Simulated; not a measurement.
# As4S8Na4, r2SCAN: a self-consistent calculation at fixed positions

Program: an electronic-structure code (development build), plane waves with its own PAW datasets. The cell matches entry 8103561 of the Crystallography Open Database, at 0.991 times its volume per atom.

## Input

Lengths are in Å, energies in eV and positions fractional. Keys for the starting density, mixing and convergence are left out.

```yaml
crystal:
  lattice:
    - [5.848872, 0.0, 0.0]
    - [0.0, 11.270069, 0.0]
    - [-0.286592, 0.0, 5.561363]
  atoms:
    - { symbol: As, position: [0.4612, 0.141, 0.7786] }
    - { symbol: As, position: [0.5388, 0.641, 0.7214] }
    - { symbol: As, position: [0.5388, 0.859, 0.2214] }
    - { symbol: As, position: [0.4612, 0.359, 0.2786] }
    - { symbol: S, position: [0.5235, 0.1604, 0.3693] }
    - { symbol: S, position: [0.4765, 0.6604, 0.1307] }
    - { symbol: S, position: [0.4765, 0.8396, 0.6307] }
    - { symbol: S, position: [0.5235, 0.3396, 0.8693] }
    - { symbol: Na, position: [0.0094, 0.1249, 0.269] }
    - { symbol: Na, position: [0.9906, 0.6249, 0.231] }
    - { symbol: Na, position: [0.9906, 0.8751, 0.731] }
    - { symbol: Na, position: [0.0094, 0.3751, 0.769] }
    - { symbol: S, position: [0.0906, 0.3756, 0.275] }
    - { symbol: S, position: [0.9094, 0.8756, 0.225] }
    - { symbol: S, position: [0.9094, 0.6244, 0.725] }
    - { symbol: S, position: [0.0906, 0.1244, 0.775] }
kpoints:
  mp_grid: { grid: [3, 2, 3], shift: [0.5, 0.0, 0.5] }
magnetization:
  spin_polarized: false
scf:
  occupations: { method: fermi_dirac }
  lower_state_search: "off"
hamiltonian:
  pseudopotentials: { kind: paw }
  xc: r2scan
basis:
  ecutwfc: 500
```

## Result

- Free energy: -32670.7583 eV per cell, -2041.9224 eV per atom (its zero depends on the PAW datasets)
- Energy extrapolated to zero smearing: -32670.7583 eV per cell
- Valence electrons: 144
- k-points at the start of the run: 10
- Spin: not polarised

Electrons near each atom are the smooth valence density's integral over a sphere (radii in Å: As 1.40, S 1.32, Na 1.40). The spheres may overlap, only waves up to 11 Å⁻¹ are summed, and the values aren't ionic charges.

| Atom | Electrons |
|---|---|
| As 1 | 14.12 |
| As 2 | 14.12 |
| As 3 | 14.12 |
| As 4 | 14.12 |
| S 5 | 5.35 |
| S 6 | 5.35 |
| S 7 | 5.35 |
| S 8 | 5.35 |
| Na 9 | 8.27 |
| Na 10 | 8.27 |
| Na 11 | 8.27 |
| Na 12 | 8.27 |
| S 13 | 5.41 |
| S 14 | 5.41 |
| S 15 | 5.41 |
| S 16 | 5.41 |

Long-wave Fourier components of the smooth valence density, as the integral over the cell of the density times exp(-iG·r), in electrons:

| h k l | d, Å | Re | Im |
|---|---|---|---|
| 1 0 0 | 5.841 | -21.2 | 0.00 |
| 0 2 0 | 5.635 | -18.3 | 0.00 |
| 1 1 0 | 5.186 | -15.6 | 0.00 |
| 1 -1 0 | 5.186 | 15.6 | 0.00 |
| 0 1 1 | 4.987 | -1.31 | 0.00 |
| 0 1 -1 | 4.987 | -1.31 | 0.00 |
| 1 2 0 | 4.056 | 15.5 | 0.00 |
| 1 -2 0 | 4.056 | 15.5 | 0.00 |
| 0 2 1 | 3.958 | 20.4 | 0.00 |
| 0 2 -1 | 3.958 | -20.4 | 0.00 |
| 1 1 -1 | 3.882 | -13.1 | 0.00 |
| 1 -1 -1 | 3.882 | -13.1 | 0.00 |
| 1 1 1 | 3.709 | 10.6 | 0.00 |
| 1 -1 1 | 3.709 | 10.6 | 0.00 |

This state isn't known to be the ground state.
